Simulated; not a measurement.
# Ba2F4Cl2Sb2, r2SCAN: a self-consistent calculation at fixed positions

Program: an electronic-structure code (development build), plane waves with its own PAW datasets. The cell is a known structure type with other elements put in, then strained and with its atoms displaced. It was generated, and needn't be a real material.

## Input

Lengths are in Å, energies in eV and positions fractional. Keys for the starting density, mixing and convergence are left out.

```yaml
crystal:
  lattice:
    - [5.72063, 0.000727, -0.0015]
    - [2.859519, -6.260303, 0.001312]
    - [0.001414, 0.001778, -5.3947]
  atoms:
    - { symbol: Ba, position: [0.84996, 0.279012, 0.769868] }
    - { symbol: Ba, position: [0.146811, 0.717093, 0.270191] }
    - { symbol: F, position: [0.283571, 0.999818, 0.9893] }
    - { symbol: F, position: [0.739974, 8.5e-05, 0.447741] }
    - { symbol: F, position: [0.748769, 0.998899, 0.956009] }
    - { symbol: F, position: [0.286963, 0.990341, 0.477091] }
    - { symbol: Cl, position: [0.224957, 0.542135, 0.760302] }
    - { symbol: Cl, position: [0.778768, 0.523622, 0.248599] }
    - { symbol: Sb, position: [0.583107, 0.798703, 0.812848] }
    - { symbol: Sb, position: [0.43083, 0.139587, 0.250239] }
kpoints:
  mp_grid: { grid: [4, 3, 4], shift: [0.5, 0.0, 0.0] }
magnetization:
  spin_polarized: false
scf:
  occupations: { method: fermi_dirac, width: 0.094 }
  lower_state_search: "off"
hamiltonian:
  pseudopotentials: { kind: paw }
  xc: r2scan
basis:
  ecutwfc: 500
```

## Result

- Free energy: -30338.9053 eV per cell, -3033.8905 eV per atom (its zero depends on the PAW datasets)
- Energy extrapolated to zero smearing: -30338.8122 eV per cell
- Valence electrons: 92
- k-points at the start of the run: 24
- Spin: not polarised

Electrons near each atom are the smooth valence density's integral over a sphere (radii in Å: Ba 1.40, F 0.96, Cl 1.28, Sb 1.40). The spheres may overlap, only waves up to 11 Å⁻¹ are summed, and the values aren't ionic charges.

| Atom | Electrons |
|---|---|
| Ba 1 | 7.41 |
| Ba 2 | 7.43 |
| F 3 | 6.87 |
| F 4 | 6.81 |
| F 5 | 6.80 |
| F 6 | 6.80 |
| Cl 7 | 6.29 |
| Cl 8 | 6.29 |
| Sb 9 | 13.31 |
| Sb 10 | 13.42 |

Long-wave Fourier components of the smooth valence density, as its integral over the cell times exp(-iG·r), in electrons:

| h k l | d, Å | Re | Im |
|---|---|---|---|
| 0 1 0 | 6.261 | 23.8 | 5.41 |
| 0 0 1 | 5.395 | 5.23 | -1.75 |
| 1 0 0 | 5.204 | -15.1 | 1.44 |
| 1 1 0 | 5.203 | -15.2 | -2.29 |
| 0 1 -1 | 4.088 | 9.19 | 6.89 |
| 0 1 1 | 4.085 | -7.12 | -1.89 |
| 1 0 1 | 3.747 | -11.1 | 3.91 |
| 1 1 1 | 3.745 | 6.28 | 1.33 |
| 1 1 -1 | 3.745 | -11.8 | -7.81 |
| 1 0 -1 | 3.744 | 5.04 | 1.69 |
| 1 -1 0 | 3.372 | -12.7 | 0.34 |
| 1 2 0 | 3.371 | -7.08 | 0.38 |
| 0 2 0 | 3.130 | 12.9 | -6.01 |
| 1 -1 1 | 2.861 | -23.6 | 6.50 |

This state isn't known to be the ground state.
